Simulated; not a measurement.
# Cr2Cu2O7, PBE +U: a self-consistent calculation at fixed positions

Program: an electronic-structure code (development build), plane waves with its own PAW datasets. The cell is a known structure type with other elements put in, at an estimated volume. It was generated, and needn't be a real material.

## Input

Lengths are in Å, energies in eV and positions fractional. Keys for the starting density, mixing and convergence are left out.

```yaml
crystal:
  lattice:
    - [3.31509718, 4.30188042, 0.0]
    - [3.31509718, -4.30188042, 0.0]
    - [1.15228604, 0.0, -4.76296477]
  atoms:
    - { symbol: Cr, position: [0.311, 0.689, 0.5] }
    - { symbol: Cr, position: [0.689, 0.311, 0.5] }
    - { symbol: Cu, position: [0.239, 0.239, 0.097] }
    - { symbol: Cu, position: [0.761, 0.761, 0.903] }
    - { symbol: O, position: [0.0, 0.0, 0.0] }
    - { symbol: O, position: [0.41, 0.41, 0.781] }
    - { symbol: O, position: [0.59, 0.59, 0.219] }
    - { symbol: O, position: [0.392, 0.07, 0.286] }
    - { symbol: O, position: [0.93, 0.608, 0.714] }
    - { symbol: O, position: [0.608, 0.93, 0.714] }
    - { symbol: O, position: [0.07, 0.392, 0.286] }
kpoints:
  mp_grid: { grid: [4, 4, 4], shift: [0.5, 0.5, 0.0] }
magnetization:
  spin_polarized: true
scf:
  occupations: { method: methfessel_paxton, width: 0.2015 }
hamiltonian:
  pseudopotentials: { kind: paw }
  xc: pbe
  hubbard:
    projectors: all-electron-ortho-atomic
    sites:
      - { species: Cr, l: d, u_eff: 6.57 }
      - { species: Cu, l: d, u_eff: 6.96 }
basis:
  ecutwfc: 420
```

## Result

- Free energy: -23952.9310 eV per cell, -2177.5392 eV per atom (its zero depends on the PAW datasets)
- Energy extrapolated to zero smearing: -23952.9378 eV per cell
- Valence electrons: 108
- k-points at the start of the run: 22
- Spin: collinear
- Total spin moment of the cell: about 1.9 μB

Electrons near each atom are the smooth valence density's integral over a sphere (radii in Å: Cr 1.40, Cu 1.40, O 0.95). The spheres may overlap, only waves up to 11 Å⁻¹ are summed, and the values aren't ionic charges. The spin moments are the program's own, from other spheres that don't overlap.

| Atom | Electrons | Spin moment, μB |
|---|---|---|
| Cr 1 | 12.96 | 2.78 |
| Cr 2 | 12.96 | 2.78 |
| Cu 3 | 21.35 | -0.61 |
| Cu 4 | 21.35 | -0.61 |
| O 5 | 5.58 | -0.28 |
| O 6 | 5.70 | -0.36 |
| O 7 | 5.70 | -0.36 |
| O 8 | 5.67 | -0.47 |
| O 9 | 5.67 | -0.47 |
| O 10 | 5.67 | -0.47 |
| O 11 | 5.67 | -0.47 |

Long-wave Fourier components of the smooth valence density, as its integral over the cell times exp(-iG·r), in electrons:

| h k l | d, Å | Re | Im |
|---|---|---|---|
| 0 1 0 | 5.158 | -8.79 | 0.00 |
| 1 0 0 | 5.158 | -8.79 | 0.00 |
| 0 0 1 | 4.763 | 7.20 | 0.00 |
| 1 -1 0 | 4.302 | 23.3 | 0.00 |
| 0 1 1 | 3.882 | -10.3 | 0.00 |
| 1 0 1 | 3.882 | -10.3 | 0.00 |
| 1 1 0 | 3.222 | -19.6 | 0.00 |
| 0 1 -1 | 3.211 | 33.1 | 0.00 |
| 1 0 -1 | 3.211 | 33.1 | 0.00 |
| 1 -1 1 | 3.192 | 46.0 | 0.00 |
| 1 -1 -1 | 3.192 | 46.0 | 0.00 |
| 1 1 1 | 3.018 | -47.0 | 0.00 |
| 1 -2 0 | 2.620 | 12.4 | 0.00 |
| 2 -1 0 | 2.620 | 12.4 | 0.00 |

This state isn't known to be the ground state.
